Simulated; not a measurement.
# Sn4H4Pr3, PBE +U: a self-consistent calculation at fixed positions

Program: an electronic-structure code (development build), plane waves with its own PAW datasets. The cell is a known structure type with other elements put in, then strained and with its atoms displaced. It was generated, and needn't be a real material.

## Input

Lengths are in Å, energies in eV and positions fractional. Keys for the starting density, mixing and convergence are left out.

```yaml
crystal:
  lattice:
    - [-0.027602, -0.01744, 4.414355]
    - [-0.066418, -6.637885, 0.027076]
    - [7.221905, 3.39812, -2.266175]
  atoms:
    - { symbol: Sn, position: [0.518557, 0.83047, 0.038416] }
    - { symbol: Sn, position: [0.469044, 0.181703, 0.930391] }
    - { symbol: H, position: [0.287662, 0.170185, 0.643205] }
    - { symbol: H, position: [0.676865, 0.871761, 0.37673] }
    - { symbol: H, position: [0.355874, 0.515366, 0.643877] }
    - { symbol: H, position: [0.669023, 0.456842, 0.355595] }
    - { symbol: Pr, position: [0.966997, 0.494276, 0.001117], spin: 2.0 }
    - { symbol: Pr, position: [0.135685, 0.135044, 0.250844], spin: 2.0 }
    - { symbol: Pr, position: [0.896006, 0.896789, 0.751632], spin: 2.0 }
    - { symbol: Sn, position: [0.262068, 0.730836, 0.439914] }
    - { symbol: Sn, position: [0.787648, 0.23699, 0.535423] }
kpoints:
  mp_grid: { grid: [4, 3, 3], shift: [0.0, 0.5, 0.0] }
magnetization:
  spin_polarized: true
scf:
  occupations: { method: fermi_dirac }
hamiltonian:
  pseudopotentials: { kind: paw }
  xc: pbe
  hubbard:
    projectors: atomic
    sites: [{ species: Pr, l: f, u: 3.33, j: 0.44 }]
basis:
  ecutwfc: 420
```

## Result

- Free energy: -44959.7997 eV per cell, -4087.2545 eV per atom (its zero depends on the PAW datasets)
- Energy extrapolated to zero smearing: -44959.7082 eV per cell
- Valence electrons: 99
- k-points at the start of the run: 19
- Spin: collinear
- Total spin moment of the cell: about 6.5 μB

Electrons near each atom are the smooth valence density's integral over a sphere (radii in Å: Sn 1.40, H 0.66, Pr 1.40). The spheres may overlap, only waves up to 11 Å⁻¹ are summed, and the values aren't ionic charges. The spin moments are the program's own, from other spheres that don't overlap.

| Atom | Electrons | Spin moment, μB |
|---|---|---|
| Sn 1 | 12.52 | -0.01 |
| Sn 2 | 12.64 | -0.01 |
| H 3 | 0.53 | -0.01 |
| H 4 | 0.54 | -0.01 |
| H 5 | 0.51 | -0.01 |
| H 6 | 0.52 | -0.01 |
| Pr 7 | 10.56 | 2.00 |
| Pr 8 | 10.52 | 2.04 |
| Pr 9 | 10.57 | 2.01 |
| Sn 10 | 12.22 | 0.01 |
| Sn 11 | 12.26 | 0.00 |

Long-wave Fourier components of the smooth valence density, as its integral over the cell times exp(-iG·r), in electrons:

| h k l | d, Å | Re | Im |
|---|---|---|---|
| 0 0 1 | 7.173 | 8.40 | 0.46 |
| 0 1 -1 | 6.069 | -0.35 | -2.09 |
| 0 1 0 | 5.979 | 14.3 | -2.61 |
| 1 0 -1 | 4.234 | 1.87 | 0.84 |
| 1 0 0 | 4.204 | -0.55 | -0.55 |
| 0 1 -2 | 3.917 | -10.8 | 0.92 |
| 0 1 1 | 3.844 | 3.77 | 2.87 |
| 1 1 -1 | 3.689 | -15.9 | -1.54 |
| 1 -1 0 | 3.662 | -15.5 | 3.30 |
| 0 0 2 | 3.587 | 22.2 | 5.38 |
| 0 2 -1 | 3.318 | 19.4 | 2.67 |
| 1 1 -2 | 3.309 | 8.44 | -4.89 |
| 1 0 -2 | 3.264 | -23.3 | 7.31 |
| 1 -1 1 | 3.262 | 9.28 | -3.61 |

This state isn't known to be the ground state. An open f shell has many self-consistent states, and a run often ends in a higher one.
